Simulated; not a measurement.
# Hf8Ni4Br4O8, r2SCAN: a self-consistent calculation at fixed positions

Program: an electronic-structure code (development build), plane waves with its own PAW datasets. The cell is disordered. It was generated, and needn't be a real material.

## Input

Lengths are in Å, energies in eV and positions fractional. Keys for the starting density, mixing and convergence are left out.

```yaml
crystal:
  lattice:
    - [6.907478, -0.478393, 0.101514]
    - [-0.527056, 8.657923, 1.252235]
    - [1.484338, 2.644869, 9.09598]
  atoms:
    - { symbol: Hf, position: [0.462724, 0.948267, 0.871466] }
    - { symbol: Hf, position: [0.60999, 0.984137, 0.182462] }
    - { symbol: Hf, position: [0.699234, 0.65333, 0.830131] }
    - { symbol: Hf, position: [0.099282, 0.476924, 0.026719] }
    - { symbol: Hf, position: [0.96238, 0.819666, 0.013052] }
    - { symbol: Hf, position: [0.991473, 0.209887, 0.884852] }
    - { symbol: Hf, position: [0.275504, 0.341687, 0.345648] }
    - { symbol: Hf, position: [0.166969, 0.724159, 0.317452] }
    - { symbol: Ni, position: [0.799741, 0.335184, 0.341906] }
    - { symbol: Ni, position: [0.963333, 0.380437, 0.560551] }
    - { symbol: Ni, position: [0.815328, 0.0378, 0.595082] }
    - { symbol: Ni, position: [0.243194, 0.549295, 0.673647] }
    - { symbol: Br, position: [0.49498, 0.068332, 0.458351] }
    - { symbol: Br, position: [0.227782, 0.119444, 0.139712] }
    - { symbol: Br, position: [0.63113, 0.60966, 0.289137] }
    - { symbol: Br, position: [0.451661, 0.319457, 0.857275] }
    - { symbol: O, position: [0.706927, 0.887106, 0.458221] }
    - { symbol: O, position: [0.410398, 0.803171, 0.478678] }
    - { symbol: O, position: [0.447065, 0.632859, 0.09381] }
    - { symbol: O, position: [0.339408, 0.805905, 0.68891] }
    - { symbol: O, position: [0.948527, 0.639846, 0.596662] }
    - { symbol: O, position: [0.605372, 0.420453, 0.128751] }
    - { symbol: O, position: [0.635326, 0.240171, 0.627741] }
    - { symbol: O, position: [0.777166, 0.424332, 0.742988] }
kpoints:
  mp_grid: { grid: [3, 3, 2], shift: [0.0, 0.0, 0.0] }
magnetization:
  spin_polarized: false
scf:
  occupations: { method: fermi_dirac, width: 0.0341 }
  lower_state_search: "off"
hamiltonian:
  pseudopotentials: { kind: paw }
  xc: r2scan
basis:
  ecutwfc: 500
```

## Result

- Free energy: -164932.3108 eV per cell, -6872.1796 eV per atom (its zero depends on the PAW datasets)
- Energy extrapolated to zero smearing: -164932.2595 eV per cell
- Valence electrons: 356
- k-points at the start of the run: 10
- Spin: not polarised

Electrons near each atom are the smooth valence density's integral over a sphere (radii in Å: Hf 1.40, Ni 1.38, Br 1.40, O 0.95). The spheres may overlap, only waves up to 11 Å⁻¹ are summed, and the values aren't ionic charges.

| Atom | Electrons |
|---|---|
| Hf 1 | 23.44 |
| Hf 2 | 23.53 |
| Hf 3 | 23.36 |
| Hf 4 | 23.57 |
| Hf 5 | 23.68 |
| Hf 6 | 23.63 |
| Hf 7 | 23.47 |
| Hf 8 | 23.46 |
| Ni 9 | 17.09 |
| Ni 10 | 17.25 |
| Ni 11 | 17.02 |
| Ni 12 | 17.05 |
| Br 13 | 6.09 |
| Br 14 | 6.11 |
| Br 15 | 6.09 |
| Br 16 | 6.09 |
| O 17 | 5.37 |
| O 18 | 5.40 |
| O 19 | 5.42 |
| O 20 | 5.35 |
| O 21 | 5.37 |
| O 22 | 5.40 |
| O 23 | 5.40 |
| O 24 | 5.43 |

Long-wave Fourier components of the smooth valence density, as its integral over the cell times exp(-iG·r), in electrons:

| h k l | d, Å | Re | Im |
|---|---|---|---|
| 0 0 1 | 8.579 | 20.2 | 2.85 |
| 0 1 0 | 7.867 | -18.9 | 7.08 |
| 0 1 1 | 7.640 | 12.0 | 23.3 |
| 1 0 0 | 6.702 | 23.2 | 7.51 |
| 1 0 1 | 5.953 | -17.9 | 8.87 |
| 1 -1 0 | 5.712 | -52.5 | 55.5 |
| 1 -1 -1 | 5.047 | 42.8 | -20.4 |
| 1 1 1 | 5.030 | 13.6 | -15.4 |
| 0 1 -1 | 4.859 | 18.8 | 23.8 |
| 1 0 -1 | 4.796 | 29.0 | -8.44 |
| 0 1 2 | 4.700 | 19.4 | -6.68 |
| 1 1 0 | 4.653 | -36.0 | 14.1 |
| 1 -1 1 | 4.507 | 13.8 | -3.23 |
| 0 2 1 | 4.344 | 48.3 | 5.66 |

This state isn't known to be the ground state.
